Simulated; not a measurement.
# Nb3Mn3Ge3, r2SCAN: a self-consistent calculation at fixed positions

Program: an electronic-structure code (development build), plane waves with its own PAW datasets. The cell is strained, with displaced atoms. It was generated, and needn't be a real material.

## Input

Lengths are in Å, energies in eV and positions fractional. Keys for the starting density, mixing and convergence are left out.

```yaml
crystal:
  lattice:
    - [6.598566, -0.120786, 0.012819]
    - [-3.403887, 5.73903, -0.069387]
    - [0.007117, -0.040374, 3.752066]
  atoms:
    - { symbol: Nb, position: [0.589194, 0.997568, 0.522141] }
    - { symbol: Nb, position: [0.379535, 0.422729, 0.503436] }
    - { symbol: Nb, position: [0.023743, 0.558013, 0.486727] }
    - { symbol: Mn, position: [0.27932, 0.028378, 0.002083] }
    - { symbol: Mn, position: [0.72332, 0.681365, 0.920361] }
    - { symbol: Mn, position: [0.033409, 0.241252, 0.968542] }
    - { symbol: Ge, position: [0.30275, 0.659939, 0.926132] }
    - { symbol: Ge, position: [0.681512, 0.313972, 0.964079] }
    - { symbol: Ge, position: [0.978621, 0.995114, 0.514622] }
kpoints:
  mp_grid: { grid: [3, 3, 5], shift: [0.0, 0.5, 0.0] }
magnetization:
  spin_polarized: false
scf:
  occupations: { method: methfessel_paxton, width: 0.0173 }
  lower_state_search: "off"
hamiltonian:
  pseudopotentials: { kind: paw }
  xc: r2scan
basis:
  ecutwfc: 500
```

## Result

- Free energy: -38309.0523 eV per cell, -4256.5614 eV per atom (its zero depends on the PAW datasets)
- Energy extrapolated to zero smearing: -38309.0523 eV per cell
- Valence electrons: 126
- k-points at the start of the run: 23
- Spin: not polarised

Electrons near each atom are the smooth valence density's integral over a sphere (radii in Å: Nb 1.40, Mn 1.40, Ge 1.40). The spheres may overlap, only waves up to 11 Å⁻¹ are summed, and the values aren't ionic charges.

| Atom | Electrons |
|---|---|
| Nb 1 | 11.33 |
| Nb 2 | 11.41 |
| Nb 3 | 11.45 |
| Mn 4 | 14.64 |
| Mn 5 | 14.65 |
| Mn 6 | 15.01 |
| Ge 7 | 13.84 |
| Ge 8 | 13.60 |
| Ge 9 | 13.47 |

Long-wave Fourier components of the smooth valence density, as the integral over the cell of the density times exp(-iG·r), in electrons:

| h k l | d, Å | Re | Im |
|---|---|---|---|
| 1 -1 0 | 5.795 | 3.54 | 4.27 |
| 0 1 0 | 5.675 | 0.50 | -5.21 |
| 1 0 0 | 5.614 | 5.31 | -4.78 |
| 0 0 1 | 3.751 | 18.1 | 16.9 |
| 1 -2 0 | 3.335 | 7.05 | -7.63 |
| 2 -1 0 | 3.298 | 16.5 | 12.0 |
| 1 1 0 | 3.231 | 5.04 | -8.55 |
| 1 -1 1 | 3.169 | -7.70 | -6.55 |
| 0 1 -1 | 3.161 | -1.31 | -1.78 |
| 1 0 -1 | 3.131 | -2.73 | -0.38 |
| 1 -1 -1 | 3.129 | -0.67 | -10.6 |
| 1 0 1 | 3.108 | -9.17 | -3.97 |
| 0 1 1 | 3.099 | -9.49 | -8.09 |
| 2 -2 0 | 2.898 | 10.2 | 2.53 |

This state isn't known to be the ground state. Spin polarisation was switched off, and a magnetic state may lie much lower.
